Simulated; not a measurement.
# CSH4, r2SCAN50: a self-consistent calculation at fixed positions

Program: an electronic-structure code (development build), plane waves with its own PAW datasets. The system is an isolated atom, molecule or cluster in a periodic box.

## Input

Lengths are in Å, energies in eV and positions fractional. Keys for the starting density, mixing and convergence are left out.

```yaml
crystal:
  lattice:
    - [11.713466, 0.0, 0.0]
    - [0.0, 11.631256, 0.0]
    - [0.0, 0.0, 11.484763]
  atoms:
    - { symbol: C, position: [0.530327617, 0.5229163, 0.53451125] }
    - { symbol: S, position: [0.402154614, 0.438918337, 0.525657829] }
    - { symbol: H, position: [0.597845386, 0.468210003, 0.561015584] }
    - { symbol: H, position: [0.549948369, 0.552713866, 0.443609221] }
    - { symbol: H, position: [0.525088149, 0.595002966, 0.589837039] }
    - { symbol: H, position: [0.404450545, 0.404997034, 0.410162961] }
kpoints:
  mp_grid: { grid: [1, 1, 1], shift: [0, 0, 0] }
magnetization:
  spin_polarized: false
scf:
  occupations: { method: fermi_dirac }
hamiltonian:
  pseudopotentials: { kind: paw }
  xc: r2scan50
basis:
  ecutwfc: 500
```

## Result

- Free energy: -1221.2550 eV per cell, -203.5425 eV per atom (its zero depends on the PAW datasets)
- Valence electrons: 14
- k-points at the start of the run: 1
- Spin: not polarised

Electrons near each atom are the smooth valence density's integral over a sphere (radii in Å: C 1.06, S 1.32, H 0.66). The spheres may overlap, only waves up to 11 Å⁻¹ are summed, and the values aren't ionic charges.

| Atom | Electrons |
|---|---|
| C 1 | 4.57 |
| S 2 | 5.65 |
| H 3 | 0.92 |
| H 4 | 0.84 |
| H 5 | 0.92 |
| H 6 | 0.73 |

Long-wave Fourier components of the smooth valence density, as its integral over the cell times exp(-iG·r), in electrons:

| h k l | d, Å | Re | Im |
|---|---|---|---|
| 1 0 0 | 11.713 | -11.8 | -2.20 |
| 0 1 0 | 11.631 | -12.5 | -1.49 |
| 0 0 1 | 11.485 | -12.8 | 1.84 |
| 1 1 0 | 8.254 | 9.02 | 2.74 |
| 1 -1 0 | 8.254 | 12.2 | 0.82 |
| 1 0 1 | 8.201 | 10.8 | 0.42 |
| 1 0 -1 | 8.201 | 10.9 | 3.61 |
| 0 1 1 | 8.172 | 11.4 | -0.29 |
| 0 1 -1 | 8.172 | 11.6 | 3.05 |
| 1 1 1 | 6.702 | -8.10 | -1.14 |
| 1 1 -1 | 6.702 | -8.50 | -3.91 |
| 1 -1 1 | 6.702 | -11.3 | 0.77 |
| 1 -1 -1 | 6.702 | -11.2 | -2.26 |
| 2 0 0 | 5.857 | 6.91 | 2.51 |

This state isn't known to be the ground state.
